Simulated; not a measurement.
# Ho2Cs2Se5SZn2, PBE: a self-consistent calculation at fixed positions

Program: an electronic-structure code (development build), plane waves with its own PAW datasets. The cell is a crystal's, with a point defect. It was generated, and needn't be a real material.

## Input

Lengths are in Å, energies in eV and positions fractional. Keys for the starting density, mixing and convergence are left out.

```yaml
crystal:
  lattice:
    - [4.015939, -0.010217, 0.040568]
    - [2.027542, -7.605925, -0.037869]
    - [-0.107107, -0.080147, -10.791883]
  atoms:
    - { symbol: Ho, position: [0.967175, 0.989156, 0.984043] }
    - { symbol: Ho, position: [0.962501, 0.004978, 0.504359] }
    - { symbol: Cs, position: [0.71878, 0.520115, 0.769645] }
    - { symbol: Cs, position: [0.242965, 0.497741, 0.246338] }
    - { symbol: Se, position: [0.350705, 0.248403, 0.915059] }
    - { symbol: Se, position: [0.516204, 0.78437, 0.430061] }
    - { symbol: Se, position: [0.657857, 0.753966, 0.048216] }
    - { symbol: Se, position: [0.408605, 0.231746, 0.542527] }
    - { symbol: Se, position: [0.065806, 0.90404, 0.747317] }
    - { symbol: S, position: [0.931761, 0.121078, 0.271406] }
    - { symbol: Zn, position: [0.469766, 0.034928, 0.768499] }
    - { symbol: Zn, position: [0.650463, 0.886163, 0.270199] }
kpoints:
  mp_grid: { grid: [5, 3, 2], shift: [0.5, 0.0, 0.5] }
magnetization:
  spin_polarized: false
scf:
  occupations: { method: fermi_dirac }
  lower_state_search: "off"
hamiltonian:
  pseudopotentials: { kind: paw }
  xc: pbe
basis:
  ecutwfc: 420
```

## Result

- Free energy: -68872.9106 eV per cell, -5739.4092 eV per atom (its zero depends on the PAW datasets)
- Energy extrapolated to zero smearing: -68872.2176 eV per cell
- Valence electrons: 170
- k-points at the start of the run: 15
- Spin: not polarised

Electrons near each atom are the smooth valence density's integral over a sphere (radii in Å: Ho 1.40, Cs 1.40, Se 1.40, S 1.32, Zn 1.40). The spheres may overlap, only waves up to 11 Å⁻¹ are summed, and the values aren't ionic charges.

| Atom | Electrons |
|---|---|
| Ho 1 | 19.03 |
| Ho 2 | 19.19 |
| Cs 3 | 6.72 |
| Cs 4 | 6.69 |
| Se 5 | 15.16 |
| Se 6 | 15.44 |
| Se 7 | 15.13 |
| Se 8 | 15.07 |
| Se 9 | 15.46 |
| S 10 | 5.28 |
| Zn 11 | 11.78 |
| Zn 12 | 11.66 |

Long-wave Fourier components of the smooth valence density, as its integral over the cell times exp(-iG·r), in electrons:

| h k l | d, Å | Re | Im |
|---|---|---|---|
| 0 0 1 | 10.789 | -0.90 | 13.1 |
| 0 1 0 | 7.600 | 64.7 | 10.8 |
| 0 1 1 | 6.258 | 12.7 | 15.8 |
| 0 1 -1 | 6.170 | -23.8 | -8.62 |
| 0 0 2 | 5.395 | 23.7 | 17.7 |
| 0 1 2 | 4.431 | 18.1 | -0.05 |
| 0 1 -2 | 4.368 | 13.9 | -14.7 |
| 1 1 0 | 3.887 | -5.08 | 9.55 |
| 1 0 0 | 3.877 | -7.40 | 4.05 |
| 0 2 0 | 3.800 | 5.49 | 16.1 |
| 1 0 -1 | 3.676 | -10.0 | -0.86 |
| 1 1 -1 | 3.675 | -1.65 | -6.59 |
| 1 1 1 | 3.639 | -15.3 | 10.4 |
| 1 0 1 | 3.622 | 24.4 | 11.3 |

This state isn't known to be the ground state.
